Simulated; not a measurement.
# Ir2O4, a composed functional +U: a self-consistent calculation at fixed positions

Program: an electronic-structure code (development build), plane waves with its own PAW datasets. The cell matches entry 1548817 of the Crystallography Open Database, at 1.022 times its volume per atom.

## Input

Lengths are in Å, energies in eV and positions fractional. Keys for the starting density, mixing and convergence are left out.

```yaml
crystal:
  lattice:
    - [4.537233, 0.0, 0.0]
    - [0.0, 4.537233, 0.0]
    - [0.0, 0.0, 3.181129]
  atoms:
    - { symbol: Ir, position: [0.0, 0.0, 0.0] }
    - { symbol: Ir, position: [0.5, 0.5, 0.5] }
    - { symbol: O, position: [0.3077, 0.3077, 0.0] }
    - { symbol: O, position: [0.1923, 0.8077, 0.5] }
    - { symbol: O, position: [0.6923, 0.6923, 0.0] }
    - { symbol: O, position: [0.8077, 0.1923, 0.5] }
kpoints:
  mp_grid: { grid: [4, 4, 6], shift: [0.0, 0.0, 0.0] }
magnetization:
  spin_polarized: false
scf:
  occupations: { method: fermi_dirac }
  lower_state_search: "off"
hamiltonian:
  pseudopotentials: { kind: paw }
  xc: { exchange: r2scan, correlation: pbesol }
  hubbard:
    projectors: all-electron-ortho-atomic
    sites: [{ species: Ir, l: d, u: 3.19, j: 0.64 }]
basis:
  ecutwfc: 500
```

## Result

- Free energy: -26195.6125 eV per cell, -4365.9354 eV per atom (its zero depends on the PAW datasets)
- Energy extrapolated to zero smearing: -26195.5620 eV per cell
- Valence electrons: 58
- k-points at the start of the run: 24
- Spin: not polarised

Electrons near each atom are the smooth valence density's integral over a sphere (radii in Å: Ir 1.40, O 0.95). The spheres may overlap, only waves up to 11 Å⁻¹ are summed, and the values aren't ionic charges.

| Atom | Electrons |
|---|---|
| Ir 1 | 16.43 |
| Ir 2 | 16.43 |
| O 3 | 5.79 |
| O 4 | 5.79 |
| O 5 | 5.79 |
| O 6 | 5.79 |

Eigenvalues of the Hubbard occupation matrices (for one spin):

- Ir 1 5d: 0.38 0.41 0.83 0.91 0.98
- Ir 2 5d: 0.38 0.41 0.83 0.91 0.98

Long-wave Fourier components of the smooth valence density, as its integral over the cell times exp(-iG·r), in electrons:

| h k l | d, Å | Re | Im |
|---|---|---|---|
| 1 1 0 | 3.208 | 23.0 | 0.00 |
| 1 -1 0 | 3.208 | 23.0 | 0.00 |
| 0 1 1 | 2.605 | 11.2 | 0.00 |
| 0 1 -1 | 2.605 | 11.2 | 0.00 |
| 1 0 1 | 2.605 | 11.2 | 0.00 |
| 1 0 -1 | 2.605 | 11.2 | 0.00 |
| 0 2 0 | 2.269 | 3.67 | 0.00 |
| 2 0 0 | 2.269 | 3.67 | 0.00 |
| 1 1 1 | 2.259 | -12.1 | 0.00 |
| 1 1 -1 | 2.259 | -12.1 | 0.00 |
| 1 -1 1 | 2.259 | 12.1 | 0.00 |
| 1 -1 -1 | 2.259 | 12.1 | 0.00 |
| 1 2 0 | 2.029 | 7.66 | 0.00 |
| 1 -2 0 | 2.029 | -7.66 | 0.00 |

This state isn't known to be the ground state.
